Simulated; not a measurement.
# La2Al2O6, PBEsol with spin-orbit coupling: a self-consistent calculation at fixed positions

Program: an electronic-structure code (development build), plane waves with its own PAW datasets. The cell is strained, with displaced atoms. It was generated, and needn't be a real material.

## Input

Lengths are in Å, energies in eV and positions fractional. Keys for the starting density, mixing and convergence are left out.

```yaml
crystal:
  lattice:
    - [2.723863, 1.562094, 4.430864]
    - [-2.709162, 1.555994, 4.424016]
    - [0.002068, -3.117952, 4.427388]
  atoms:
    - { symbol: La, position: [0.248225, 0.262808, 0.246243] }
    - { symbol: La, position: [0.745939, 0.748201, 0.765376] }
    - { symbol: Al, position: [0.992914, 0.991943, 0.992564] }
    - { symbol: Al, position: [0.504749, 0.484248, 0.490789] }
    - { symbol: O, position: [0.753943, 0.714721, 0.260339] }
    - { symbol: O, position: [0.251698, 0.758672, 0.729396] }
    - { symbol: O, position: [0.731176, 0.230229, 0.785333] }
    - { symbol: O, position: [0.242428, 0.257217, 0.76472] }
    - { symbol: O, position: [0.761654, 0.229586, 0.25566] }
    - { symbol: O, position: [0.266129, 0.752257, 0.232821] }
kpoints:
  mp_grid: { grid: [4, 4, 4], shift: [0.0, 0.0, 0.5] }
magnetization:
  noncollinear: true
  spin_orbit: true
scf:
  occupations: { method: fermi_dirac }
hamiltonian:
  pseudopotentials: { kind: paw_fr }
  xc: pbesol
basis:
  ecutwfc: 420
```

## Result

- Free energy: -16765.2490 eV per cell, -1676.5249 eV per atom (its zero depends on the PAW datasets)
- Energy extrapolated to zero smearing: -16765.2490 eV per cell
- Valence electrons: 64
- k-points at the start of the run: 32
- Spin: spinor wavefunctions, with every site's spin moment under 0.01 μB

Electrons near each atom are the smooth valence density's integral over a sphere (radii in Å: La 1.40, Al 1.40, O 0.95). The spheres may overlap, only waves up to 11 Å⁻¹ are summed, and the values aren't ionic charges.

| Atom | Electrons |
|---|---|
| La 1 | 8.16 |
| La 2 | 8.15 |
| Al 3 | 3.79 |
| Al 4 | 3.92 |
| O 5 | 5.77 |
| O 6 | 5.74 |
| O 7 | 5.77 |
| O 8 | 5.75 |
| O 9 | 5.76 |
| O 10 | 5.74 |

Long-wave Fourier components of the smooth valence density, as the integral over the cell of the density times exp(-iG·r), in electrons:

| h k l | d, Å | Re | Im |
|---|---|---|---|
| 1 0 0 | 4.436 | -0.56 | 0.06 |
| 1 1 1 | 4.427 | -1.69 | -0.02 |
| 0 1 0 | 4.422 | -0.30 | -0.08 |
| 0 0 1 | 4.412 | 1.82 | -0.20 |
| 1 0 1 | 3.837 | 0.85 | 0.20 |
| 0 1 1 | 3.834 | 0.78 | 0.30 |
| 1 1 0 | 3.824 | 0.81 | -0.08 |
| 1 -1 0 | 2.716 | -1.29 | 0.74 |
| 2 1 1 | 2.715 | -1.17 | -0.53 |
| 1 2 1 | 2.708 | -0.99 | -1.49 |
| 1 1 2 | 2.708 | -1.20 | -1.26 |
| 1 0 -1 | 2.707 | -1.54 | 0.85 |
| 0 1 -1 | 2.702 | -0.98 | -2.41 |
| 2 0 1 | 2.318 | 1.65 | -0.06 |

This state isn't known to be the ground state.
